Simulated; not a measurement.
# V2Mn2, PBEsol with spin-orbit coupling: a self-consistent calculation at fixed positions

Program: an electronic-structure code (development build), plane waves with its own PAW datasets. The cell is a known structure type with other elements put in, at an estimated volume. It was generated, and needn't be a real material.

## Input

Lengths are in Å, energies in eV and positions fractional. Keys for the starting density, mixing and convergence are left out.

```yaml
crystal:
  lattice:
    - [1.84022527, 3.18736389, 0.0]
    - [-1.84022527, 3.18736389, 0.0]
    - [0.0, 0.0, 4.65784363]
  atoms:
    - { symbol: V, position: [0.0, 0.0, 0.0], spin: 2, spin_axis: [0.0, 0.0, 1.0] }
    - { symbol: V, position: [0.0, 0.0, 0.5], spin: -2, spin_axis: [0.0, 0.0, 1.0] }
    - { symbol: Mn, position: [0.33333, 0.33334, 0.25], spin: 4.5, spin_axis: [0.0, 0.0, 1.0] }
    - { symbol: Mn, position: [0.66666, 0.66667, 0.75], spin: -4.5, spin_axis: [0.0, 0.0, 1.0] }
kpoints:
  mp_grid: { grid: [6, 6, 4], shift: [0.0, 0.0, 0.0] }
magnetization:
  noncollinear: true
  spin_orbit: true
scf:
  occupations: { method: fermi_dirac, width: 0.0124 }
hamiltonian:
  pseudopotentials: { kind: paw_fr }
  xc: pbesol
basis:
  ecutwfc: 420
```

## Result

- Free energy: -13505.1578 eV per cell, -3376.2894 eV per atom (its zero depends on the PAW datasets)
- Energy extrapolated to zero smearing: -13505.1573 eV per cell
- Valence electrons: 56
- k-points at the start of the run: 30
- Spin: spinor wavefunctions
- Total spin moment of the cell: about (0.0, 0.0, 0.0) μB

Electrons near each atom are the smooth valence density's integral over a sphere (radii in Å: V 1.40, Mn 1.40). The spheres may overlap, only waves up to 11 Å⁻¹ are summed, and the values aren't ionic charges. The spin moments are the program's own, under a smooth weight round each atom that overlaps its neighbours', so an atom can show some of a neighbour's spin and they needn't add up to the total.

| Atom | Electrons | Spin moment (x, y, z), μB |
|---|---|---|
| V 1 | 12.86 | 0.00, 0.00, 0.00 |
| V 2 | 12.86 | 0.00, 0.00, 0.00 |
| Mn 3 | 14.86 | 0.00, 0.00, 0.88 |
| Mn 4 | 14.86 | 0.00, 0.00, -0.88 |

Long-wave Fourier components of the smooth valence density, as its integral over the cell times exp(-iG·r), in electrons:

| h k l | d, Å | Re | Im |
|---|---|---|---|
| 0 1 0 | 3.187 | 6.66 | 0.00 |
| 1 1 0 | 3.187 | 6.66 | 0.00 |
| 1 0 0 | 3.187 | 6.66 | 0.00 |
| 0 1 1 | 2.630 | -16.4 | 0.00 |
| 0 1 -1 | 2.630 | 16.4 | 0.00 |
| 1 0 1 | 2.630 | -16.4 | 0.00 |
| 1 0 -1 | 2.630 | 16.4 | 0.00 |
| 1 1 1 | 2.630 | 16.4 | 0.00 |
| 1 1 -1 | 2.630 | -16.4 | 0.00 |
| 0 0 2 | 2.329 | -4.11 | 0.00 |
| 0 1 2 | 1.880 | 17.5 | 0.00 |
| 0 1 -2 | 1.880 | 17.5 | 0.00 |
| 1 1 2 | 1.880 | 17.5 | 0.00 |
| 1 1 -2 | 1.880 | 17.5 | 0.00 |

A later search on this cell and these settings reached a lower state, so the state above isn't the ground state.
